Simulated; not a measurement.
# Pt4Sr2Cd8, r2SCAN: a self-consistent calculation at fixed positions

Program: an electronic-structure code (development build), plane waves with its own PAW datasets. The cell is strained, with displaced atoms. It was generated, and needn't be a real material.

## Input

Lengths are in Å, energies in eV and positions fractional. Keys for the starting density, mixing and convergence are left out.

```yaml
crystal:
  lattice:
    - [8.227376, -0.040114, 0.02223]
    - [-0.040114, 8.141794, -0.028816]
    - [0.012098, -0.015683, 4.466537]
  atoms:
    - { symbol: Pt, position: [0.329244, 0.282942, 0.975348] }
    - { symbol: Pt, position: [0.209145, 0.787028, 0.490913] }
    - { symbol: Pt, position: [0.733677, 0.700512, 0.006371] }
    - { symbol: Pt, position: [0.766523, 0.234636, 0.508928] }
    - { symbol: Sr, position: [0.000852, 0.0012, 0.030936] }
    - { symbol: Sr, position: [0.512613, 0.491153, 0.57321] }
    - { symbol: Cd, position: [0.837813, 0.42434, 0.021776] }
    - { symbol: Cd, position: [0.054321, 0.331894, 0.470928] }
    - { symbol: Cd, position: [0.14621, 0.59214, 0.004542] }
    - { symbol: Cd, position: [0.877328, 0.652712, 0.473475] }
    - { symbol: Cd, position: [0.342785, 0.092386, 0.48058] }
    - { symbol: Cd, position: [0.574543, 0.188133, 0.969897] }
    - { symbol: Cd, position: [0.674122, 0.918428, 0.513227] }
    - { symbol: Cd, position: [0.395521, 0.857743, 0.98784] }
kpoints:
  mp_grid: { grid: [3, 3, 4], shift: [0.0, 0.5, 0.0] }
magnetization:
  spin_polarized: false
scf:
  occupations: { method: fermi_dirac, width: 0.0113 }
  lower_state_search: "off"
hamiltonian:
  pseudopotentials: { kind: paw }
  xc: r2scan
basis:
  ecutwfc: 500
```

## Result

- Free energy: -123406.0780 eV per cell, -8814.7199 eV per atom (its zero depends on the PAW datasets)
- Energy extrapolated to zero smearing: -123406.0769 eV per cell
- Valence electrons: 252
- k-points at the start of the run: 19
- Spin: not polarised

Electrons near each atom are the smooth valence density's integral over a sphere (radii in Å: Pt 1.40, Sr 1.40, Cd 1.40). The spheres may overlap, only waves up to 11 Å⁻¹ are summed, and the values aren't ionic charges.

| Atom | Electrons |
|---|---|
| Pt 1 | 17.35 |
| Pt 2 | 17.02 |
| Pt 3 | 17.23 |
| Pt 4 | 17.18 |
| Sr 5 | 8.00 |
| Sr 6 | 8.10 |
| Cd 7 | 19.11 |
| Cd 8 | 18.87 |
| Cd 9 | 18.81 |
| Cd 10 | 19.05 |
| Cd 11 | 18.89 |
| Cd 12 | 19.38 |
| Cd 13 | 18.83 |
| Cd 14 | 18.80 |

Long-wave Fourier components of the smooth valence density, as its integral over the cell times exp(-iG·r), in electrons:

| h k l | d, Å | Re | Im |
|---|---|---|---|
| 1 0 0 | 8.227 | -1.93 | 8.93 |
| 0 1 0 | 8.141 | -4.60 | -4.47 |
| 1 -1 0 | 5.815 | -45.6 | -23.8 |
| 1 1 0 | 5.759 | -42.9 | -1.76 |
| 0 0 1 | 4.466 | 0.58 | -1.41 |
| 2 0 0 | 4.114 | -34.5 | 12.7 |
| 0 2 0 | 4.071 | -35.1 | 2.13 |
| 1 0 1 | 3.934 | -19.9 | -21.4 |
| 0 1 -1 | 3.928 | -24.5 | -0.96 |
| 1 0 -1 | 3.917 | -19.1 | 6.51 |
| 0 1 1 | 3.904 | -18.1 | 3.73 |
| 2 -1 0 | 3.686 | -8.25 | 19.0 |
| 1 -2 0 | 3.663 | 1.50 | 1.37 |
| 2 1 0 | 3.657 | 4.36 | -19.2 |

This state isn't known to be the ground state.
